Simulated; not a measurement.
# BiPtF6Cs2, r2SCAN: a self-consistent calculation at fixed positions

Program: an electronic-structure code (development build), plane waves with its own PAW datasets. The cell is a known structure type with other elements put in, then strained and with its atoms displaced. It was generated, and needn't be a real material.

## Input

Lengths are in Å, energies in eV and positions fractional. Keys for the starting density, mixing and convergence are left out.

```yaml
crystal:
  lattice:
    - [-0.065608, 4.637386, 4.712705]
    - [4.527545, -0.039287, 4.686384]
    - [4.50798, 4.591501, -0.019722]
  atoms:
    - { symbol: Bi, position: [0.005669, 0.999044, 0.992] }
    - { symbol: Pt, position: [0.494266, 0.500021, 0.479784] }
    - { symbol: F, position: [0.769693, 0.24505, 0.227454] }
    - { symbol: F, position: [0.234737, 0.770297, 0.230853] }
    - { symbol: F, position: [0.221996, 0.794405, 0.742801] }
    - { symbol: F, position: [0.749817, 0.221378, 0.794287] }
    - { symbol: F, position: [0.242402, 0.233106, 0.776218] }
    - { symbol: F, position: [0.773002, 0.765877, 0.226154] }
    - { symbol: Cs, position: [0.252164, 0.251191, 0.24875] }
    - { symbol: Cs, position: [0.767269, 0.742132, 0.75249] }
kpoints:
  mp_grid: { grid: [4, 4, 4], shift: [0.0, 0.0, 0.5] }
magnetization:
  spin_polarized: false
scf:
  occupations: { method: fermi_dirac }
  lower_state_search: "off"
hamiltonian:
  pseudopotentials: { kind: paw }
  xc: r2scan
basis:
  ecutwfc: 500
```

## Result

- Free energy: -41181.3440 eV per cell, -4118.1344 eV per atom (its zero depends on the PAW datasets)
- Energy extrapolated to zero smearing: -41181.2725 eV per cell
- Valence electrons: 93
- k-points at the start of the run: 32
- Spin: not polarised

Electrons near each atom are the smooth valence density's integral over a sphere (radii in Å: Bi 1.40, Pt 1.40, F 0.96, Cs 1.40). The spheres may overlap, only waves up to 11 Å⁻¹ are summed, and the values aren't ionic charges.

| Atom | Electrons |
|---|---|
| Bi 1 | 12.89 |
| Pt 2 | 16.56 |
| F 3 | 6.72 |
| F 4 | 6.72 |
| F 5 | 6.74 |
| F 6 | 6.73 |
| F 7 | 6.71 |
| F 8 | 6.71 |
| Cs 9 | 6.68 |
| Cs 10 | 6.68 |

Long-wave Fourier components of the smooth valence density, as its integral over the cell times exp(-iG·r), in electrons:

| h k l | d, Å | Re | Im |
|---|---|---|---|
| 1 0 0 | 5.400 | 0.88 | -0.95 |
| 0 1 0 | 5.359 | 1.49 | -0.15 |
| 0 0 1 | 5.328 | 1.99 | -1.51 |
| 1 1 1 | 5.297 | -1.26 | -2.24 |
| 1 1 0 | 4.709 | 27.3 | 0.90 |
| 1 0 1 | 4.633 | 27.3 | 4.37 |
| 0 1 1 | 4.550 | 27.3 | 1.86 |
| 2 1 1 | 3.305 | 15.8 | 2.34 |
| 0 1 -1 | 3.301 | 16.6 | -5.45 |
| 1 0 -1 | 3.288 | 16.2 | 0.48 |
| 1 -1 0 | 3.277 | 16.7 | -3.00 |
| 1 2 1 | 3.256 | 15.9 | 4.20 |
| 1 1 2 | 3.217 | 15.4 | 2.76 |
| 2 1 0 | 2.840 | -5.47 | -1.09 |

This state isn't known to be the ground state.
